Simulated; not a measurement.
# F6Rb2Ca2, PBE: a self-consistent calculation at fixed positions

Program: an electronic-structure code (development build), plane waves with its own PAW datasets. The cell is disordered. It was generated, and needn't be a real material.

## Input

Lengths are in Å, energies in eV and positions fractional. Keys for the starting density, mixing and convergence are left out.

```yaml
crystal:
  lattice:
    - [6.018367, -0.384323, 0.089108]
    - [-0.140644, 5.71642, -0.928202]
    - [0.144167, 0.648943, 5.753048]
  atoms:
    - { symbol: F, position: [0.913968, 0.161131, 0.79592] }
    - { symbol: F, position: [0.124258, 0.520762, 0.53454] }
    - { symbol: F, position: [0.71126, 0.672653, 0.888899] }
    - { symbol: F, position: [0.746388, 0.967448, 0.957196] }
    - { symbol: F, position: [0.732457, 0.380936, 0.655335] }
    - { symbol: F, position: [0.44335, 0.419217, 0.390807] }
    - { symbol: Rb, position: [0.333376, 0.363168, 0.90846] }
    - { symbol: Rb, position: [0.555131, 0.882877, 0.513659] }
    - { symbol: Ca, position: [0.067442, 0.881954, 0.190871] }
    - { symbol: Ca, position: [0.822843, 0.361094, 0.227914] }
kpoints:
  mp_grid: { grid: [3, 3, 3], shift: [0.0, 0.0, 0.0] }
magnetization:
  spin_polarized: false
scf:
  occupations: { method: fermi_dirac }
  lower_state_search: "off"
hamiltonian:
  pseudopotentials: { kind: paw }
  xc: pbe
basis:
  ecutwfc: 420
```

## Result

- Free energy: -15016.3959 eV per cell, -1501.6396 eV per atom (its zero depends on the PAW datasets)
- Energy extrapolated to zero smearing: -15016.2949 eV per cell
- Valence electrons: 80
- k-points at the start of the run: 14
- Spin: not polarised

Electrons near each atom are the smooth valence density's integral over a sphere (radii in Å: F 0.96, Rb 1.40, Ca 1.40). The spheres may overlap, only waves up to 11 Å⁻¹ are summed, and the values aren't ionic charges.

| Atom | Electrons |
|---|---|
| F 1 | 6.62 |
| F 2 | 6.61 |
| F 3 | 6.62 |
| F 4 | 6.65 |
| F 5 | 6.62 |
| F 6 | 6.65 |
| Rb 7 | 7.49 |
| Rb 8 | 7.46 |
| Ca 9 | 8.32 |
| Ca 10 | 8.34 |

Long-wave Fourier components of the smooth valence density, as the integral over the cell of the density times exp(-iG·r), in electrons:

| h k l | d, Å | Re | Im |
|---|---|---|---|
| 1 0 0 | 6.005 | 2.49 | 16.5 |
| 0 0 1 | 5.782 | 0.65 | 4.26 |
| 0 1 0 | 5.763 | -9.48 | -6.88 |
| 1 -1 0 | 4.354 | 3.88 | 6.99 |
| 1 0 1 | 4.225 | -1.64 | 5.18 |
| 0 1 -1 | 4.180 | 7.74 | 2.16 |
| 1 0 -1 | 4.108 | 14.6 | 10.3 |
| 0 1 1 | 3.990 | 15.1 | 0.76 |
| 1 1 0 | 3.986 | 6.60 | 3.81 |
| 1 -1 1 | 3.575 | 2.93 | 2.71 |
| 1 -1 -1 | 3.389 | 24.8 | -2.15 |
| 1 1 -1 | 3.303 | -2.18 | 7.90 |
| 1 1 1 | 3.261 | 2.95 | -5.41 |
| 2 0 0 | 3.002 | -7.18 | -0.01 |

This state isn't known to be the ground state.
